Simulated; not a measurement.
# IrSrO3, a composed functional: a self-consistent calculation at fixed positions

Program: an electronic-structure code (development build), plane waves with its own PAW datasets. The cell is a known structure type with other elements put in, at an estimated volume. It was generated, and needn't be a real material.

## Input

Lengths are in Å, energies in eV and positions fractional. Keys for the starting density, mixing and convergence are left out.

```yaml
crystal:
  lattice:
    - [4.045821, 0.0, 0.0]
    - [0.0, 4.045821, 0.0]
    - [0.0, 0.0, 4.045821]
  atoms:
    - { symbol: Ir, position: [0.0, 0.0, 0.0] }
    - { symbol: Sr, position: [0.5, 0.5, 0.5] }
    - { symbol: O, position: [0.5, 0.0, 0.0] }
    - { symbol: O, position: [0.0, 0.5, 0.0] }
    - { symbol: O, position: [0.0, 0.0, 0.5] }
kpoints:
  mp_grid: { grid: [5, 5, 5], shift: [0.5, 0.5, 0.5] }
magnetization:
  spin_polarized: false
scf:
  occupations: { method: fermi_dirac }
  lower_state_search: "off"
hamiltonian:
  pseudopotentials: { kind: paw }
  xc: { exchange: { slater: 0.74, b88: 0.26 }, correlation: lyp }
basis:
  ecutwfc: 420
```

## Result

- Free energy: -16766.4399 eV per cell, -3353.2880 eV per atom (its zero depends on the PAW datasets)
- Energy extrapolated to zero smearing: -16766.3734 eV per cell
- Valence electrons: 45
- k-points at the start of the run: 10
- Spin: not polarised

Electrons near each atom are the smooth valence density's integral over a sphere (radii in Å: Ir 1.40, Sr 1.40, O 0.95). The spheres may overlap, only waves up to 11 Å⁻¹ are summed, and the values aren't ionic charges.

| Atom | Electrons |
|---|---|
| Ir 1 | 16.28 |
| Sr 2 | 7.98 |
| O 3 | 5.65 |
| O 4 | 5.65 |
| O 5 | 5.65 |

Long-wave Fourier components of the smooth valence density, as the integral over the cell of the density times exp(-iG·r), in electrons:

| h k l | d, Å | Re | Im |
|---|---|---|---|
| 0 0 1 | 4.046 | 11.2 | 0.00 |
| 0 1 0 | 4.046 | 11.2 | 0.00 |
| 1 0 0 | 4.046 | 11.2 | 0.00 |
| 0 1 1 | 2.861 | 9.29 | 0.00 |
| 0 1 -1 | 2.861 | 9.29 | 0.00 |
| 1 0 1 | 2.861 | 9.29 | 0.00 |
| 1 0 -1 | 2.861 | 9.29 | 0.00 |
| 1 1 0 | 2.861 | 9.29 | 0.00 |
| 1 -1 0 | 2.861 | 9.29 | 0.00 |
| 1 1 1 | 2.336 | -6.68 | 0.00 |
| 1 1 -1 | 2.336 | -6.68 | 0.00 |
| 1 -1 1 | 2.336 | -6.68 | 0.00 |
| 1 -1 -1 | 2.336 | -6.68 | 0.00 |
| 0 0 2 | 2.023 | 17.1 | 0.00 |

This state isn't known to be the ground state.
